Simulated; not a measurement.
# Ti4F20Ca4, revPBE: a self-consistent calculation at fixed positions

Program: an electronic-structure code (development build), plane waves with its own PAW datasets. The cell is strained, with displaced atoms. It was generated, and needn't be a real material.

## Input

Lengths are in Å, energies in eV and positions fractional. Keys for the starting density, mixing and convergence are left out.

```yaml
crystal:
  lattice:
    - [3.153319, 10.059038, 3.459378]
    - [3.117149, -3.421547, 3.684754]
    - [3.304035, 0.127629, -7.074877]
  atoms:
    - { symbol: Ti, position: [0.998646, 0.007729, 0.00874] }
    - { symbol: Ti, position: [0.498318, 0.519648, 0.014921] }
    - { symbol: Ti, position: [0.98903, 0.99252, 0.486443] }
    - { symbol: Ti, position: [0.502136, 0.49416, 0.502903] }
    - { symbol: F, position: [0.446386, 0.547401, 0.734252] }
    - { symbol: F, position: [0.948571, 0.044153, 0.74049] }
    - { symbol: F, position: [0.050223, 0.963534, 0.252076] }
    - { symbol: F, position: [0.553124, 0.44612, 0.256104] }
    - { symbol: F, position: [0.356686, 0.675827, 0.470211] }
    - { symbol: F, position: [0.858167, 0.164347, 0.478852] }
    - { symbol: F, position: [0.341262, 0.631007, 0.026] }
    - { symbol: F, position: [0.845769, 0.106541, 0.015612] }
    - { symbol: F, position: [0.148551, 0.827252, 0.533086] }
    - { symbol: F, position: [0.647079, 0.335359, 0.535841] }
    - { symbol: F, position: [0.152629, 0.874901, 0.970286] }
    - { symbol: F, position: [0.665695, 0.377944, 0.976695] }
    - { symbol: F, position: [0.370484, 0.148671, 0.370232] }
    - { symbol: F, position: [0.869119, 0.674998, 0.372097] }
    - { symbol: F, position: [0.100925, 0.359926, 0.115728] }
    - { symbol: F, position: [0.609725, 0.849122, 0.129486] }
    - { symbol: F, position: [0.121215, 0.335106, 0.614226] }
    - { symbol: F, position: [0.613988, 0.840066, 0.617059] }
    - { symbol: F, position: [0.402759, 0.137927, 0.883206] }
    - { symbol: F, position: [0.898264, 0.654434, 0.890502] }
    - { symbol: Ca, position: [0.272345, 0.713792, 0.753153] }
    - { symbol: Ca, position: [0.763215, 0.22242, 0.741477] }
    - { symbol: Ca, position: [0.224077, 0.778152, 0.253556] }
    - { symbol: Ca, position: [0.72838, 0.276155, 0.24512] }
kpoints:
  mp_grid: { grid: [2, 4, 3], shift: [0.5, 0.5, 0.0] }
magnetization:
  spin_polarized: false
scf:
  occupations: { method: fermi_dirac }
  lower_state_search: "off"
hamiltonian:
  pseudopotentials: { kind: paw }
  xc: revpbe
basis:
  ecutwfc: 420
```

## Result

- Free energy: -33530.5871 eV per cell, -1197.5210 eV per atom (its zero depends on the PAW datasets)
- Energy extrapolated to zero smearing: -33530.1386 eV per cell
- Valence electrons: 228
- k-points at the start of the run: 12
- Spin: not polarised

Electrons near each atom are the smooth valence density's integral over a sphere (radii in Å: Ti 1.40, F 0.96, Ca 1.40). The spheres may overlap, only waves up to 11 Å⁻¹ are summed, and the values aren't ionic charges.

| Atom | Electrons |
|---|---|
| Ti 1 | 11.33 |
| Ti 2 | 11.02 |
| Ti 3 | 11.31 |
| Ti 4 | 11.19 |
| F 5 | 6.76 |
| F 6 | 6.73 |
| F 7 | 6.77 |
| F 8 | 6.75 |
| F 9 | 6.71 |
| F 10 | 6.75 |
| F 11 | 6.74 |
| F 12 | 6.76 |
| F 13 | 6.71 |
| F 14 | 6.74 |
| F 15 | 6.73 |
| F 16 | 6.72 |
| F 17 | 6.70 |
| F 18 | 6.73 |
| F 19 | 6.71 |
| F 20 | 6.72 |
| F 21 | 6.70 |
| F 22 | 6.71 |
| F 23 | 6.68 |
| F 24 | 6.70 |
| Ca 25 | 8.39 |
| Ca 26 | 8.41 |
| Ca 27 | 8.40 |
| Ca 28 | 8.34 |

Long-wave Fourier components of the smooth valence density, as its integral over the cell times exp(-iG·r), in electrons:

| h k l | d, Å | Re | Im |
|---|---|---|---|
| 1 0 0 | 10.623 | 0.25 | 1.27 |
| 0 0 1 | 7.119 | -1.01 | -2.32 |
| 1 0 -1 | 6.660 | 1.39 | 0.72 |
| 0 1 -1 | 5.409 | -0.95 | 2.05 |
| 1 0 1 | 5.373 | 1.76 | -1.02 |
| 0 1 0 | 5.364 | 2.00 | 2.56 |
| 1 -1 0 | 5.359 | 20.9 | 1.91 |
| 2 0 0 | 5.312 | 19.9 | 0.60 |
| 1 -1 1 | 4.982 | -15.8 | -3.83 |
| 2 0 -1 | 4.818 | 14.2 | 0.83 |
| 1 1 -1 | 4.674 | 0.88 | -1.21 |
| 1 1 0 | 4.368 | 89.3 | -0.06 |
| 2 -1 0 | 4.360 | 3.63 | 3.46 |
| 2 -1 1 | 3.949 | 2.94 | -0.81 |

This state isn't known to be the ground state.
